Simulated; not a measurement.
# Cl16Sb2I6, PBE: a self-consistent calculation at fixed positions

Program: an electronic-structure code (development build), plane waves with its own PAW datasets. The cell is a slab in vacuum. It was generated, and needn't be a real material.

## Input

Lengths are in Å, energies in eV and positions fractional. Keys for the starting density, mixing and convergence are left out.

```yaml
crystal:
  lattice:
    - [7.112989, 0.0, 0.0]
    - [0.874752, 7.076774, 0.0]
    - [0.0, 0.0, 30.73380579]
  atoms:
    - { symbol: Cl, position: [0.573643, 0.224185, 0.39729727] }
    - { symbol: Cl, position: [0.711343, 0.245206, 0.64073559] }
    - { symbol: Cl, position: [0.633277, 0.761817, 0.44423076] }
    - { symbol: Cl, position: [0.768724, 0.775269, 0.69482175] }
    - { symbol: Cl, position: [0.86905, 0.221811, 0.28851693] }
    - { symbol: Cl, position: [0.951734, 0.22216, 0.5396061] }
    - { symbol: Cl, position: [0.165036, 0.80851, 0.28718586] }
    - { symbol: Cl, position: [0.318081, 0.761839, 0.53909235] }
    - { symbol: Cl, position: [0.719832, 0.713633, 0.27656842] }
    - { symbol: Cl, position: [0.877261, 0.687066, 0.52476884] }
    - { symbol: Cl, position: [0.306034, 0.261793, 0.3097743] }
    - { symbol: Cl, position: [0.462976, 0.333151, 0.568318] }
    - { symbol: Sb, position: [0.003857, 0.509125, 0.28707169] }
    - { symbol: Sb, position: [0.162791, 0.479987, 0.543851] }
    - { symbol: I, position: [0.063303, 0.007846, 0.42129722] }
    - { symbol: I, position: [0.250808, 0.995747, 0.67519903] }
    - { symbol: I, position: [0.778114, 0.239126, 0.45231406] }
    - { symbol: I, position: [0.940903, 0.231361, 0.71106533] }
    - { symbol: I, position: [0.446286, 0.780521, 0.3786908] }
    - { symbol: I, position: [0.565134, 0.76232, 0.62801126] }
    - { symbol: Cl, position: [0.191101, 0.479066, 0.4765112] }
    - { symbol: Cl, position: [0.376572, 0.490689, 0.72343158] }
    - { symbol: Cl, position: [0.958796, 0.546736, 0.3601025] }
    - { symbol: Cl, position: [0.10073, 0.532497, 0.62134293] }
kpoints:
  mp_grid: { grid: [3, 3, 1], shift: [0.5, 0.5, 0.0] }
magnetization:
  spin_polarized: false
scf:
  occupations: { method: fermi_dirac, width: 0.1032 }
  lower_state_search: "off"
hamiltonian:
  pseudopotentials: { kind: paw }
  xc: pbe
efield:
  axis: 3
  dipole_correction: true
basis:
  ecutwfc: 420
```

## Result

- Free energy: -75322.3640 eV per cell, -3138.4318 eV per atom (its zero depends on the PAW datasets)
- Energy extrapolated to zero smearing: -75322.1681 eV per cell
- Valence electrons: 244
- k-points at the start of the run: 5
- Spin: not polarised

Electrons near each atom are the smooth valence density's integral over a sphere (radii in Å: Cl 1.28, Sb 1.40, I 1.40). The spheres may overlap, only waves up to 11 Å⁻¹ are summed, and the values aren't ionic charges.

| Atom | Electrons |
|---|---|
| Cl 1 | 6.23 |
| Cl 2 | 6.00 |
| Cl 3 | 6.12 |
| Cl 4 | 6.05 |
| Cl 5 | 6.17 |
| Cl 6 | 6.15 |
| Cl 7 | 6.09 |
| Cl 8 | 6.19 |
| Cl 9 | 6.18 |
| Cl 10 | 6.21 |
| Cl 11 | 6.08 |
| Cl 12 | 6.19 |
| Sb 13 | 13.08 |
| Sb 14 | 13.42 |
| I 15 | 15.02 |
| I 16 | 14.93 |
| I 17 | 15.08 |
| I 18 | 14.85 |
| I 19 | 14.92 |
| I 20 | 14.84 |
| Cl 21 | 6.43 |
| Cl 22 | 5.98 |
| Cl 23 | 6.27 |
| Cl 24 | 6.15 |

Long-wave Fourier components of the smooth valence density, as the integral over the cell of the density times exp(-iG·r), in electrons:

| h k l | d, Å | Re | Im |
|---|---|---|---|
| 0 0 1 | 30.734 | -154 | -0.32 |
| 0 0 2 | 15.367 | -3.17 | -0.14 |
| 0 0 3 | 10.245 | 55.6 | -5.39 |
| 0 0 4 | 7.684 | -0.26 | 17.4 |
| 0 1 0 | 7.077 | -13.2 | 0.53 |
| 1 0 0 | 7.059 | 26.5 | -5.50 |
| 0 1 1 | 6.896 | 17.2 | 7.24 |
| 0 1 -1 | 6.896 | -1.40 | -9.37 |
| 1 0 1 | 6.880 | -5.31 | -6.97 |
| 1 0 -1 | 6.880 | -16.3 | 16.0 |
| 0 1 2 | 6.428 | -3.07 | 4.90 |
| 0 1 -2 | 6.428 | -4.89 | -8.29 |
| 1 0 2 | 6.415 | -15.8 | 6.66 |
| 1 0 -2 | 6.415 | -0.46 | -8.43 |

This state isn't known to be the ground state.
